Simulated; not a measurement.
# Mn2, PBE: a self-consistent calculation at fixed positions

Program: an electronic-structure code (development build), plane waves with its own PAW datasets. The cell is a known structure type with other elements put in, at an estimated volume. It was generated, and needn't be a real material.

## Input

Lengths are in Å, energies in eV and positions fractional. Keys for the starting density, mixing and convergence are left out.

```yaml
crystal:
  lattice:
    - [2.92932108, 0.0, 0.0]
    - [0.0, 2.92932108, 0.0]
    - [0.0, 0.0, 2.92932108]
  atoms:
    - { symbol: Mn, position: [0.0, 0.0, 0.0], spin: 3.13, spin_axis: [0.0, 0.0, 1.0] }
    - { symbol: Mn, position: [0.5, 0.5, 0.5], spin: 3.13, spin_axis: [0.62198, 0.0, -0.78304] }
kpoints:
  mp_grid: { grid: [6, 6, 6], shift: [0.0, 0.0, 0.0] }
magnetization:
  noncollinear: true
  spin_orbit: false
scf:
  occupations: { method: gaussian, width: 0.1418 }
hamiltonian:
  pseudopotentials: { kind: paw }
  xc: pbe
basis:
  ecutwfc: 420
```

## Result

The moments were held by a constraint that the input above leaves out: spin_locking {"lock_directions": true}.

- Free energy: -7797.2671 eV per cell, -3898.6335 eV per atom (its zero depends on the PAW datasets)
- Energy extrapolated to zero smearing: -7797.2388 eV per cell
- Valence electrons: 30
- k-points at the start of the run: 20
- Spin: spinor wavefunctions
- Total spin moment of the cell: about (1.5, 0.0, 0.5) μB

Electrons near each atom are the smooth valence density's integral over a sphere (radii in Å: Mn 1.40). The spheres may overlap, only waves up to 11 Å⁻¹ are summed, and the values aren't ionic charges. The spin moments are the program's own, under a smooth weight round each atom that overlaps its neighbours', so an atom can show some of a neighbour's spin and they needn't add up to the total.

| Atom | Electrons | Spin moment (x, y, z), μB |
|---|---|---|
| Mn 1 | 14.75 | 0.03, 0.00, 2.29 |
| Mn 2 | 14.75 | 1.45, 0.00, -1.77 |

Long-wave Fourier components of the smooth valence density, as its integral over the cell times exp(-iG·r), in electrons:

| h k l | d, Å | Re | Im |
|---|---|---|---|
| 0 1 1 | 2.071 | 15.4 | 0.00 |
| 0 1 -1 | 2.071 | 15.4 | 0.00 |
| 1 0 1 | 2.071 | 15.4 | 0.00 |
| 1 0 -1 | 2.071 | 15.4 | 0.00 |
| 1 1 0 | 2.071 | 15.4 | 0.00 |
| 1 -1 0 | 2.071 | 15.4 | 0.00 |
| 0 0 2 | 1.465 | 10.0 | 0.00 |
| 0 2 0 | 1.465 | 10.0 | 0.00 |
| 2 0 0 | 1.465 | 10.0 | 0.00 |
| 1 1 2 | 1.196 | 6.76 | 0.00 |
| 1 1 -2 | 1.196 | 6.76 | 0.00 |
| 1 2 1 | 1.196 | 6.76 | 0.00 |
| 1 2 -1 | 1.196 | 6.76 | 0.00 |
| 1 -2 1 | 1.196 | 6.76 | 0.00 |
